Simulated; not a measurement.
# Se4Gd4, r2SCAN: a self-consistent calculation at fixed positions

Program: an electronic-structure code (development build), plane waves with its own PAW datasets. The cell is a known structure type with other elements put in, at an estimated volume. It was generated, and needn't be a real material.

## Input

Lengths are in Å, energies in eV and positions fractional. Keys for the starting density, mixing and convergence are left out.

```yaml
crystal:
  lattice:
    - [6.894306, 0.0, 0.0]
    - [0.0, 3.898215, 0.0]
    - [0.0, 0.0, 6.860152]
  atoms:
    - { symbol: Se, position: [0.22, 0.25, 0.42] }
    - { symbol: Se, position: [0.28, 0.75, 0.92] }
    - { symbol: Se, position: [0.72, 0.25, 0.08] }
    - { symbol: Se, position: [0.78, 0.75, 0.58] }
    - { symbol: Gd, position: [0.01, 0.25, 0.81] }
    - { symbol: Gd, position: [0.49, 0.75, 0.31] }
    - { symbol: Gd, position: [0.51, 0.25, 0.69] }
    - { symbol: Gd, position: [0.99, 0.75, 0.19] }
kpoints:
  mp_grid: { grid: [3, 5, 3], shift: [0.0, 0.0, 0.0] }
magnetization:
  spin_polarized: false
scf:
  occupations: { method: fermi_dirac, width: 0.1223 }
  lower_state_search: standard
hamiltonian:
  pseudopotentials: { kind: paw }
  xc: r2scan
basis:
  ecutwfc: 500
```

## Result

- Free energy: -59280.4534 eV per cell, -7410.0567 eV per atom (its zero depends on the PAW datasets)
- Energy extrapolated to zero smearing: -59280.2269 eV per cell
- Valence electrons: 136
- k-points at the start of the run: 12
- Spin: not polarised

Electrons near each atom are the smooth valence density's integral over a sphere (radii in Å: Se 1.40, Gd 1.40). The spheres may overlap, only waves up to 11 Å⁻¹ are summed, and the values aren't ionic charges.

| Atom | Electrons |
|---|---|
| Se 1 | 15.32 |
| Se 2 | 15.32 |
| Se 3 | 15.32 |
| Se 4 | 15.32 |
| Gd 5 | 16.03 |
| Gd 6 | 16.03 |
| Gd 7 | 16.03 |
| Gd 8 | 16.03 |

Long-wave Fourier components of the smooth valence density, as its integral over the cell times exp(-iG·r), in electrons:

| h k l | d, Å | Re | Im |
|---|---|---|---|
| 1 0 1 | 4.863 | 11.9 | 0.00 |
| 1 0 -1 | 4.863 | 11.9 | 0.00 |
| 2 0 0 | 3.447 | 2.20 | 0.00 |
| 0 0 2 | 3.430 | -8.68 | 0.00 |
| 0 1 1 | 3.389 | 20.5 | 0.00 |
| 0 1 -1 | 3.389 | -20.5 | 0.00 |
| 2 0 1 | 3.080 | -2.83 | 0.00 |
| 2 0 -1 | 3.080 | 2.83 | 0.00 |
| 1 0 2 | 3.071 | 38.9 | 0.00 |
| 1 0 -2 | 3.071 | -38.9 | 0.00 |
| 1 1 1 | 3.042 | 37.1 | 0.00 |
| 1 1 -1 | 3.042 | 37.1 | 0.00 |
| 1 -1 1 | 3.042 | -37.1 | 0.00 |
| 1 -1 -1 | 3.042 | -37.1 | 0.00 |

This state isn't known to be the ground state.
